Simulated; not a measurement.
# MnO3Y, r2SCAN: a self-consistent calculation at fixed positions

Program: an electronic-structure code (development build), plane waves with its own PAW datasets. The cell is a known structure type with other elements put in, at an estimated volume. It was generated, and needn't be a real material.

## Input

Lengths are in Å, energies in eV and positions fractional. Keys for the starting density, mixing and convergence are left out.

```yaml
crystal:
  lattice:
    - [4.09010266, 0.0, 0.0]
    - [0.0, 4.09010266, 0.0]
    - [0.0, 0.0, 4.09010266]
  atoms:
    - { symbol: Mn, position: [0.0, 0.0, 0.0], spin: 4.5 }
    - { symbol: O, position: [0.5, 0.0, 0.0] }
    - { symbol: O, position: [0.0, 0.5, 0.0] }
    - { symbol: O, position: [0.0, 0.0, 0.5] }
    - { symbol: "Y", position: [0.5, 0.5, 0.5] }
kpoints:
  mp_grid: { grid: [5, 5, 5], shift: [0.0, 0.0, 0.0] }
magnetization:
  spin_polarized: true
scf:
  occupations: { method: fermi_dirac, width: 0.0921 }
hamiltonian:
  pseudopotentials: { kind: paw }
  xc: r2scan
basis:
  ecutwfc: 500
```

## Result

- Free energy: -9474.1735 eV per cell, -1894.8347 eV per atom (its zero depends on the PAW datasets)
- Energy extrapolated to zero smearing: -9474.1622 eV per cell
- Valence electrons: 44
- k-points at the start of the run: 10
- Spin: collinear
- Total spin moment of the cell: about 4.0 μB

Electrons near each atom are the smooth valence density's integral over a sphere (radii in Å: Mn 1.40, O 0.95, Y 1.40). The spheres may overlap, only waves up to 11 Å⁻¹ are summed, and the values aren't ionic charges. The spin moments are the program's own, from other spheres that don't overlap.

| Atom | Electrons | Spin moment, μB |
|---|---|---|
| Mn 1 | 14.68 | 3.51 |
| O 2 | 5.63 | 0.01 |
| O 3 | 5.63 | 0.01 |
| O 4 | 5.63 | 0.01 |
| Y 5 | 8.38 | 0.01 |

Long-wave Fourier components of the smooth valence density, as the integral over the cell of the density times exp(-iG·r), in electrons:

| h k l | d, Å | Re | Im |
|---|---|---|---|
| 0 0 1 | 4.090 | 10.4 | 0.00 |
| 0 1 0 | 4.090 | 10.4 | 0.00 |
| 1 0 0 | 4.090 | 10.4 | 0.00 |
| 0 1 1 | 2.892 | 10.5 | 0.00 |
| 0 1 -1 | 2.892 | 10.5 | 0.00 |
| 1 0 1 | 2.892 | 10.5 | 0.00 |
| 1 0 -1 | 2.892 | 10.5 | 0.00 |
| 1 1 0 | 2.892 | 10.5 | 0.00 |
| 1 -1 0 | 2.892 | 10.5 | 0.00 |
| 1 1 1 | 2.361 | -6.19 | 0.00 |
| 1 1 -1 | 2.361 | -6.19 | 0.00 |
| 1 -1 1 | 2.361 | -6.19 | 0.00 |
| 1 -1 -1 | 2.361 | -6.19 | 0.00 |
| 0 0 2 | 2.045 | 19.9 | 0.00 |

This state isn't known to be the ground state.
